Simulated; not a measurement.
# Cu2S2Fe2O2, a composed functional: a self-consistent calculation at fixed positions

Program: an electronic-structure code (development build), plane waves with its own PAW datasets. The cell matches entry 7129253 of the Crystallography Open Database, at 1.043 times its volume per atom.

## Input

Lengths are in Å, energies in eV and positions fractional. Keys for the starting density, mixing and convergence are left out.

```yaml
crystal:
  lattice:
    - [3.876238, 0.0, 0.0]
    - [0.0, 3.876238, 0.0]
    - [0.0, 0.0, 8.76791]
  atoms:
    - { symbol: Cu, position: [0.75, 0.25, 0.5] }
    - { symbol: Cu, position: [0.25, 0.75, 0.5] }
    - { symbol: S, position: [0.25, 0.25, 0.3442] }
    - { symbol: S, position: [0.75, 0.75, 0.6558] }
    - { symbol: Fe, position: [0.25, 0.75, 0.0] }
    - { symbol: Fe, position: [0.75, 0.25, 0.0] }
    - { symbol: O, position: [0.25, 0.25, 0.9256] }
    - { symbol: O, position: [0.75, 0.75, 0.0744] }
kpoints:
  mp_grid: { grid: [3, 3, 1], shift: [0, 0, 0] }
magnetization:
  spin_polarized: false
scf:
  occupations: { method: gaussian, width: 0.1644 }
hamiltonian:
  pseudopotentials: { kind: paw }
  xc:
    exchange: hjs_pbesol
    correlation: pbesol
    exx: { coeff: 0.318, omega: 0.299 }
basis:
  ecutwfc: 420
```

## Result

The hybrid ran on the mesh above. Its free energy and density were then corrected to a 5×5×2 mesh, by adding the change that a PBEsol run showed between the two meshes.

- Free energy: -25020.1881 eV per cell, -3127.5235 eV per atom (its zero depends on the PAW datasets)
- Valence electrons: 94
- k-points at the start of the run: 3
- Spin: not polarised

Electrons near each atom are the smooth valence density's integral over a sphere (radii in Å: Cu 1.40, S 1.32, Fe 1.40, O 0.95). The spheres may overlap, only waves up to 11 Å⁻¹ are summed, and the values aren't ionic charges.

| Atom | Electrons |
|---|---|
| Cu 1 | 18.66 |
| Cu 2 | 18.66 |
| S 3 | 5.25 |
| S 4 | 5.25 |
| Fe 5 | 15.53 |
| Fe 6 | 15.53 |
| O 7 | 5.63 |
| O 8 | 5.63 |

Long-wave Fourier components of the smooth valence density, as its integral over the cell times exp(-iG·r), in electrons:

| h k l | d, Å | Re | Im |
|---|---|---|---|
| 0 0 1 | 8.768 | -1.98 | 0.00 |
| 0 0 2 | 4.384 | 62.7 | 0.00 |
| 0 1 1 | 3.545 | -0.98 | 0.00 |
| 0 1 -1 | 3.545 | 0.98 | 0.00 |
| 1 0 1 | 3.545 | -0.98 | 0.00 |
| 1 0 -1 | 3.545 | 0.98 | 0.00 |
| 0 0 3 | 2.923 | -0.39 | 0.00 |
| 0 1 2 | 2.904 | 11.5 | 0.00 |
| 0 1 -2 | 2.904 | -11.5 | 0.00 |
| 1 0 2 | 2.904 | 11.5 | 0.00 |
| 1 0 -2 | 2.904 | -11.5 | 0.00 |
| 1 1 0 | 2.741 | 36.7 | 0.00 |
| 1 -1 0 | 2.741 | -36.7 | 0.00 |
| 1 1 1 | 2.616 | -11.4 | 0.00 |

This state isn't known to be the ground state.
